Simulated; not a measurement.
# O2Eu5SNi, r2SCAN: a self-consistent calculation at fixed positions

Program: an electronic-structure code (development build), plane waves with its own PAW datasets. The cell is a known structure type with other elements put in, at an estimated volume. It was generated, and needn't be a real material.

## Input

Lengths are in Å, energies in eV and positions fractional. Keys for the starting density, mixing and convergence are left out.

```yaml
crystal:
  lattice:
    - [5.115909, 0.0, 0.0]
    - [0.0, 5.115909, 0.0]
    - [0.0, 0.0, 9.090273]
  atoms:
    - { symbol: O, position: [0.0, 0.0, 0.2191] }
    - { symbol: O, position: [0.0, 0.0, 0.7809] }
    - { symbol: Eu, position: [0.0, 0.5, 0.2575] }
    - { symbol: Eu, position: [0.5, 0.0, 0.2575] }
    - { symbol: Eu, position: [0.0, 0.5, 0.7425] }
    - { symbol: Eu, position: [0.5, 0.0, 0.7425] }
    - { symbol: S, position: [0.5, 0.5, 0.5] }
    - { symbol: Eu, position: [0.0, 0.0, 0.5] }
    - { symbol: Ni, position: [0.0, 0.0, 0.0] }
kpoints:
  mp_grid: { grid: [4, 4, 2], shift: [0.0, 0.0, 0.5] }
magnetization:
  spin_polarized: false
scf:
  occupations: { method: fermi_dirac }
hamiltonian:
  pseudopotentials: { kind: paw }
  xc: r2scan
basis:
  ecutwfc: 500
```

## Result

- Free energy: -51756.8657 eV per cell, -5750.7629 eV per atom (its zero depends on the PAW datasets)
- Energy extrapolated to zero smearing: -51756.4923 eV per cell
- Valence electrons: 121
- k-points at the start of the run: 16 (the crystal's symmetry wasn't imposed)
- Spin: not polarised

Electrons near each atom are the smooth valence density's integral over a sphere (radii in Å: O 0.95, Eu 1.40, S 1.32, Ni 1.38). The spheres may overlap, only waves up to 11 Å⁻¹ are summed, and the values aren't ionic charges.

| Atom | Electrons |
|---|---|
| O 1 | 5.64 |
| O 2 | 5.64 |
| Eu 3 | 14.74 |
| Eu 4 | 14.74 |
| Eu 5 | 14.74 |
| Eu 6 | 14.74 |
| S 7 | 5.11 |
| Eu 8 | 14.90 |
| Ni 9 | 17.47 |

Long-wave Fourier components of the smooth valence density, as its integral over the cell times exp(-iG·r), in electrons:

| h k l | d, Å | Re | Im |
|---|---|---|---|
| 0 0 1 | 9.090 | -4.49 | 0.00 |
| 0 1 0 | 5.116 | 36.0 | 0.00 |
| 1 0 0 | 5.116 | 36.0 | 0.00 |
| 0 0 2 | 4.545 | -27.5 | 0.00 |
| 0 1 1 | 4.458 | 9.21 | 0.00 |
| 0 1 -1 | 4.458 | 9.21 | 0.00 |
| 1 0 1 | 4.458 | 9.19 | 0.00 |
| 1 0 -1 | 4.458 | 9.20 | 0.00 |
| 1 1 0 | 3.618 | -5.28 | 0.00 |
| 1 -1 0 | 3.618 | -5.28 | 0.00 |
| 0 1 2 | 3.398 | 12.9 | 0.00 |
| 0 1 -2 | 3.398 | 12.9 | 0.00 |
| 1 0 2 | 3.398 | 12.9 | 0.00 |
| 1 0 -2 | 3.398 | 12.9 | 0.00 |

This state isn't known to be the ground state.
